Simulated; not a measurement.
# ZnWO6Sr2, PBE: a self-consistent calculation at fixed positions

Program: an electronic-structure code (development build), plane waves with its own PAW datasets. The cell is strained, with displaced atoms. It was generated, and needn't be a real material.

## Input

Lengths are in Å, energies in eV and positions fractional. Keys for the starting density, mixing and convergence are left out.

```yaml
crystal:
  lattice:
    - [0.125753, 3.90641, 4.158333]
    - [4.153207, 0.054536, 4.22955]
    - [4.173139, 3.997559, 0.034604]
  atoms:
    - { symbol: Zn, position: [0.502255, 0.495925, 0.504797] }
    - { symbol: W, position: [0.003837, 0.99902, 0.001425] }
    - { symbol: O, position: [0.722755, 0.277997, 0.27742] }
    - { symbol: O, position: [0.273382, 0.730611, 0.273832] }
    - { symbol: O, position: [0.282082, 0.719223, 0.72344] }
    - { symbol: O, position: [0.71702, 0.271312, 0.729557] }
    - { symbol: O, position: [0.276442, 0.261282, 0.730608] }
    - { symbol: O, position: [0.71291, 0.723768, 0.280205] }
    - { symbol: Sr, position: [0.245789, 0.248604, 0.24678] }
    - { symbol: Sr, position: [0.7372, 0.755052, 0.746757] }
kpoints:
  mp_grid: { grid: [4, 4, 4], shift: [0.5, 0.5, 0.5] }
magnetization:
  spin_polarized: false
scf:
  occupations: { method: fermi_dirac }
  lower_state_search: "off"
hamiltonian:
  pseudopotentials: { kind: paw }
  xc: pbe
basis:
  ecutwfc: 420
```

## Result

- Free energy: -24197.8883 eV per cell, -2419.7888 eV per atom (its zero depends on the PAW datasets)
- Energy extrapolated to zero smearing: -24197.8523 eV per cell
- Valence electrons: 82
- k-points at the start of the run: 32
- Spin: not polarised

Electrons near each atom are the smooth valence density's integral over a sphere (radii in Å: Zn 1.40, W 1.40, O 0.95, Sr 1.40). The spheres may overlap, only waves up to 11 Å⁻¹ are summed, and the values aren't ionic charges.

| Atom | Electrons |
|---|---|
| Zn 1 | 13.96 |
| W 2 | 11.90 |
| O 3 | 5.62 |
| O 4 | 5.64 |
| O 5 | 5.62 |
| O 6 | 5.68 |
| O 7 | 5.60 |
| O 8 | 5.61 |
| Sr 9 | 7.98 |
| Sr 10 | 7.98 |

Long-wave Fourier components of the smooth valence density, as its integral over the cell times exp(-iG·r), in electrons:

| h k l | d, Å | Re | Im |
|---|---|---|---|
| 1 1 1 | 4.774 | -5.30 | -0.13 |
| 0 0 1 | 4.724 | -4.83 | 0.28 |
| 0 1 0 | 4.685 | -4.19 | -0.26 |
| 1 0 0 | 4.580 | -6.30 | -0.18 |
| 1 1 0 | 4.176 | 17.4 | -1.21 |
| 0 1 1 | 4.097 | 17.5 | -0.28 |
| 1 0 1 | 3.923 | 17.2 | -2.00 |
| 1 2 1 | 2.963 | 16.3 | -0.36 |
| 1 0 -1 | 2.887 | 16.0 | 0.22 |
| 1 1 2 | 2.886 | 15.9 | 0.27 |
| 0 1 -1 | 2.873 | 15.6 | -0.34 |
| 2 1 1 | 2.845 | 15.8 | -0.83 |
| 1 -1 0 | 2.783 | 15.3 | -0.20 |
| 2 2 1 | 2.518 | -1.50 | 0.17 |

This state isn't known to be the ground state.
